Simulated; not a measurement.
# Co2Dy2Si4, PBE: a self-consistent calculation at fixed positions

Program: an electronic-structure code (development build), plane waves with its own PAW datasets. The cell matches entry 1541018 of the Crystallography Open Database, at 1.033 times its volume per atom.

## Input

Lengths are in Å, energies in eV and positions fractional. Keys for the starting density, mixing and convergence are left out.

```yaml
crystal:
  lattice:
    - [4.031439, 0.0, 0.0]
    - [2.015719, -8.200865, 0.0]
    - [0.0, 0.0, -3.984938]
  atoms:
    - { symbol: Co, position: [0.66, 0.68, 0.25] }
    - { symbol: Co, position: [0.34, 0.32, 0.75] }
    - { symbol: Dy, position: [0.102, 0.796, 0.75] }
    - { symbol: Dy, position: [0.898, 0.204, 0.25] }
    - { symbol: Si, position: [0.473, 0.054, 0.75] }
    - { symbol: Si, position: [0.527, 0.946, 0.25] }
    - { symbol: Si, position: [0.252, 0.496, 0.25] }
    - { symbol: Si, position: [0.748, 0.504, 0.75] }
kpoints:
  mp_grid: { grid: [5, 3, 5], shift: [0.5, 0.5, 0.5] }
magnetization:
  spin_polarized: false
scf:
  occupations: { method: methfessel_paxton, width: 0.1023 }
  lower_state_search: "off"
hamiltonian:
  pseudopotentials: { kind: paw }
  xc: pbe
basis:
  ecutwfc: 420
```

## Result

- Free energy: -34002.3853 eV per cell, -4250.2982 eV per atom (its zero depends on the PAW datasets)
- Energy extrapolated to zero smearing: -34002.3662 eV per cell
- Valence electrons: 90
- k-points at the start of the run: 24
- Spin: not polarised

Electrons near each atom are the smooth valence density's integral over a sphere (radii in Å: Co 1.39, Dy 1.40, Si 1.40). The spheres may overlap, only waves up to 11 Å⁻¹ are summed, and the values aren't ionic charges.

| Atom | Electrons |
|---|---|
| Co 1 | 16.97 |
| Co 2 | 16.97 |
| Dy 3 | 17.94 |
| Dy 4 | 17.94 |
| Si 5 | 4.00 |
| Si 6 | 4.00 |
| Si 7 | 3.42 |
| Si 8 | 3.42 |

Long-wave Fourier components of the smooth valence density, as its integral over the cell times exp(-iG·r), in electrons:

| h k l | d, Å | Re | Im |
|---|---|---|---|
| 0 1 0 | 8.201 | -3.61 | 0.00 |
| 0 2 0 | 4.100 | -36.7 | 0.00 |
| 1 0 0 | 3.915 | 4.79 | 0.00 |
| 1 1 0 | 3.915 | 4.79 | 0.00 |
| 0 1 1 | 3.584 | -1.31 | 0.00 |
| 0 1 -1 | 3.584 | 1.31 | 0.00 |
| 1 2 0 | 3.245 | 14.6 | 0.00 |
| 1 -1 0 | 3.245 | 14.6 | 0.00 |
| 0 2 1 | 2.858 | -31.0 | 0.00 |
| 0 2 -1 | 2.858 | 31.0 | 0.00 |
| 1 0 1 | 2.793 | 33.4 | 0.00 |
| 1 0 -1 | 2.793 | -33.4 | 0.00 |
| 1 1 1 | 2.793 | -33.4 | 0.00 |
| 1 1 -1 | 2.793 | 33.4 | 0.00 |

This state isn't known to be the ground state.
